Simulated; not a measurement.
# Ba2Al2Ge2H2, PBE: a self-consistent calculation at fixed positions

Program: an electronic-structure code (development build), plane waves with its own PAW datasets. The cell is strained, with displaced atoms. It was generated, and needn't be a real material.

## Input

Lengths are in Å, energies in eV and positions fractional. Keys for the starting density, mixing and convergence are left out.

```yaml
crystal:
  lattice:
    - [6.442603, 3.716075, 0.183162]
    - [-2.131257, 3.687882, -0.045775]
    - [0.137421, 0.015886, 5.086724]
  atoms:
    - { symbol: Ba, position: [0.010343, 0.987544, 0.027377] }
    - { symbol: Ba, position: [0.494576, 0.497151, 0.010072] }
    - { symbol: Al, position: [0.333784, 0.011632, 0.54303] }
    - { symbol: Al, position: [0.843143, 0.531125, 0.524499] }
    - { symbol: Ge, position: [0.167229, 0.509468, 0.440083] }
    - { symbol: Ge, position: [0.669869, 0.986122, 0.462896] }
    - { symbol: H, position: [0.339044, 0.000842, 0.861962] }
    - { symbol: H, position: [0.839493, 0.493778, 0.875881] }
kpoints:
  mp_grid: { grid: [3, 4, 4], shift: [0.5, 0.5, 0.5] }
magnetization:
  spin_polarized: false
scf:
  occupations: { method: fermi_dirac }
  lower_state_search: "off"
hamiltonian:
  pseudopotentials: { kind: paw }
  xc: pbe
basis:
  ecutwfc: 420
```

## Result

- Free energy: -21599.5278 eV per cell, -2699.9410 eV per atom (its zero depends on the PAW datasets)
- Energy extrapolated to zero smearing: -21599.5257 eV per cell
- Valence electrons: 56
- k-points at the start of the run: 24
- Spin: not polarised

Electrons near each atom are the smooth valence density's integral over a sphere (radii in Å: Ba 1.40, Al 1.40, Ge 1.40, H 0.66). The spheres may overlap, only waves up to 11 Å⁻¹ are summed, and the values aren't ionic charges.

| Atom | Electrons |
|---|---|
| Ba 1 | 7.44 |
| Ba 2 | 7.43 |
| Al 3 | 2.33 |
| Al 4 | 2.26 |
| Ge 5 | 13.16 |
| Ge 6 | 13.11 |
| H 7 | 0.72 |
| H 8 | 0.67 |

Long-wave Fourier components of the smooth valence density, as its integral over the cell times exp(-iG·r), in electrons:

| h k l | d, Å | Re | Im |
|---|---|---|---|
| 1 0 0 | 7.431 | 0.30 | -0.74 |
| 0 0 1 | 5.081 | -12.1 | -6.77 |
| 1 0 1 | 4.295 | -1.28 | -2.53 |
| 0 1 0 | 4.259 | -0.02 | 2.17 |
| 1 0 -1 | 4.101 | 1.20 | 0.50 |
| 2 0 0 | 3.715 | -3.53 | -15.7 |
| 1 -1 0 | 3.695 | -2.66 | 15.3 |
| 1 1 0 | 3.695 | -3.55 | 16.2 |
| 0 1 -1 | 3.299 | -1.03 | -2.44 |
| 0 1 1 | 3.230 | -0.03 | -0.20 |
| 2 0 1 | 3.072 | 10.5 | 17.4 |
| 1 -1 1 | 3.052 | 21.9 | -15.4 |
| 1 1 1 | 2.997 | 22.4 | -14.5 |
| 1 1 -1 | 2.980 | 9.79 | -17.1 |

This state isn't known to be the ground state.
